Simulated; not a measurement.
# Si2Co2Ce2, r2SCAN: a self-consistent calculation at fixed positions

Program: an electronic-structure code (development build), plane waves with its own PAW datasets. The cell is a known structure type with other elements put in, at an estimated volume. It was generated, and needn't be a real material.

## Input

Lengths are in Å, energies in eV and positions fractional. Keys for the starting density, mixing and convergence are left out.

```yaml
crystal:
  lattice:
    - [2.1582869, 3.73825875, 0.0]
    - [-2.1582869, 3.73825875, 0.0]
    - [0.0, 0.0, 7.35803528]
  atoms:
    - { symbol: Si, position: [0.3333, 0.3334, 0.75] }
    - { symbol: Si, position: [0.6666, 0.6667, 0.25] }
    - { symbol: Co, position: [0.3333, 0.3334, 0.25] }
    - { symbol: Co, position: [0.6666, 0.6667, 0.75] }
    - { symbol: Ce, position: [0.0, 0.0, 0.0] }
    - { symbol: Ce, position: [0.0, 0.0, 0.5] }
kpoints:
  mp_grid: { grid: [5, 5, 3], shift: [0.0, 0.0, 0.0] }
magnetization:
  spin_polarized: true
scf:
  occupations: { method: fermi_dirac }
hamiltonian:
  pseudopotentials: { kind: paw }
  xc: r2scan
basis:
  ecutwfc: 500
```

## Result

- Free energy: -24723.6135 eV per cell, -4120.6022 eV per atom (its zero depends on the PAW datasets)
- Energy extrapolated to zero smearing: -24723.5260 eV per cell
- Valence electrons: 66
- k-points at the start of the run: 18
- Spin: collinear
- Total spin moment of the cell: about 1.7 μB

Electrons near each atom are the smooth valence density's integral over a sphere (radii in Å: Si 1.40, Co 1.39, Ce 1.40). The spheres may overlap, only waves up to 11 Å⁻¹ are summed, and the values aren't ionic charges. The spin moments are the program's own, from other spheres that don't overlap.

| Atom | Electrons | Spin moment, μB |
|---|---|---|
| Si 1 | 3.45 | 0.08 |
| Si 2 | 3.45 | 0.08 |
| Co 3 | 16.52 | 1.60 |
| Co 4 | 16.52 | 1.60 |
| Ce 5 | 9.33 | -0.67 |
| Ce 6 | 9.33 | -0.67 |

Long-wave Fourier components of the smooth valence density, as the integral over the cell of the density times exp(-iG·r), in electrons:

| h k l | d, Å | Re | Im |
|---|---|---|---|
| 0 1 0 | 3.738 | -3.24 | 0.01 |
| 1 0 0 | 3.738 | -3.24 | -0.01 |
| 1 1 0 | 3.738 | -3.23 | 0.00 |
| 0 0 2 | 3.679 | -19.0 | 0.00 |
| 0 1 1 | 3.333 | -20.4 | 0.01 |
| 0 1 -1 | 3.333 | 20.4 | -0.01 |
| 1 0 1 | 3.333 | -20.4 | -0.01 |
| 1 0 -1 | 3.333 | 20.4 | 0.01 |
| 1 1 1 | 3.333 | 20.4 | 0.00 |
| 1 1 -1 | 3.333 | -20.4 | 0.00 |
| 0 1 2 | 2.622 | 19.2 | 0.00 |
| 0 1 -2 | 2.622 | 19.2 | 0.00 |
| 1 0 2 | 2.622 | 19.2 | 0.00 |
| 1 0 -2 | 2.622 | 19.2 | 0.00 |

This state isn't known to be the ground state. An open f shell has many self-consistent states, and a run often ends in a higher one.
